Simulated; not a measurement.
# H8F2N, PBE: a self-consistent calculation at fixed positions

Program: an electronic-structure code (development build), plane waves with its own PAW datasets. The cell is a crystal's, with a point defect. It was generated, and needn't be a real material.

## Input

Lengths are in Å, energies in eV and positions fractional. Keys for the starting density, mixing and convergence are left out.

```yaml
crystal:
  lattice:
    - [2.272475, 3.952631, -0.005888]
    - [-2.285224, 3.959992, 0.005929]
    - [-0.019069, 3.8e-05, 7.363622]
  atoms:
    - { symbol: H, position: [0.463236, 0.089444, 0.42772] }
    - { symbol: H, position: [0.898785, 0.553327, 0.931156] }
    - { symbol: H, position: [0.44646, 0.475726, 0.424687] }
    - { symbol: H, position: [0.559981, 0.916523, 0.937218] }
    - { symbol: H, position: [0.083816, 0.47244, 0.426918] }
    - { symbol: H, position: [0.562016, 0.527183, 0.935568] }
    - { symbol: H, position: [0.317513, 0.33577, 0.231169] }
    - { symbol: H, position: [0.668938, 0.683463, 0.710919] }
    - { symbol: F, position: [0.322898, 0.359979, 0.000459] }
    - { symbol: F, position: [0.690432, 0.649665, 0.507538] }
    - { symbol: "N", position: [0.655117, 0.665081, 0.886064] }
kpoints:
  mp_grid: { grid: [5, 5, 3], shift: [0.5, 0.0, 0.5] }
magnetization:
  spin_polarized: false
scf:
  occupations: { method: gaussian, width: 0.0155 }
  lower_state_search: "off"
hamiltonian:
  pseudopotentials: { kind: paw }
  xc: pbe
basis:
  ecutwfc: 420
```

## Result

- Free energy: -2122.2299 eV per cell, -192.9300 eV per atom (its zero depends on the PAW datasets)
- Energy extrapolated to zero smearing: -2122.2294 eV per cell
- Valence electrons: 27
- k-points at the start of the run: 38
- Spin: not polarised

Electrons near each atom are the smooth valence density's integral over a sphere (radii in Å: H 0.66, F 0.96, N 1.02). The spheres may overlap, only waves up to 11 Å⁻¹ are summed, and the values aren't ionic charges.

| Atom | Electrons |
|---|---|
| H 1 | 0.44 |
| H 2 | 0.96 |
| H 3 | 0.43 |
| H 4 | 0.85 |
| H 5 | 0.42 |
| H 6 | 1.00 |
| H 7 | 0.39 |
| H 8 | 0.60 |
| F 9 | 6.62 |
| F 10 | 6.57 |
| N 11 | 5.52 |

Long-wave Fourier components of the smooth valence density, as its integral over the cell times exp(-iG·r), in electrons:

| h k l | d, Å | Re | Im |
|---|---|---|---|
| 0 0 1 | 7.364 | 3.47 | 3.18 |
| 1 1 0 | 3.956 | -9.70 | -3.05 |
| 0 1 0 | 3.955 | -11.6 | 3.83 |
| 1 0 0 | 3.944 | -9.26 | 3.59 |
| 0 0 2 | 3.682 | 13.8 | 5.91 |
| 0 1 1 | 3.491 | -5.69 | -7.25 |
| 1 1 -1 | 3.485 | -4.62 | 7.82 |
| 1 1 1 | 3.485 | 3.50 | 5.36 |
| 1 0 -1 | 3.483 | 2.00 | -5.66 |
| 0 1 -1 | 3.478 | 2.14 | -4.48 |
| 1 0 1 | 3.470 | -6.06 | -8.56 |
| 0 1 2 | 2.701 | -9.01 | -1.43 |
| 1 0 -2 | 2.697 | -2.56 | 2.87 |
| 1 1 -2 | 2.695 | -7.40 | 1.76 |

This state isn't known to be the ground state.
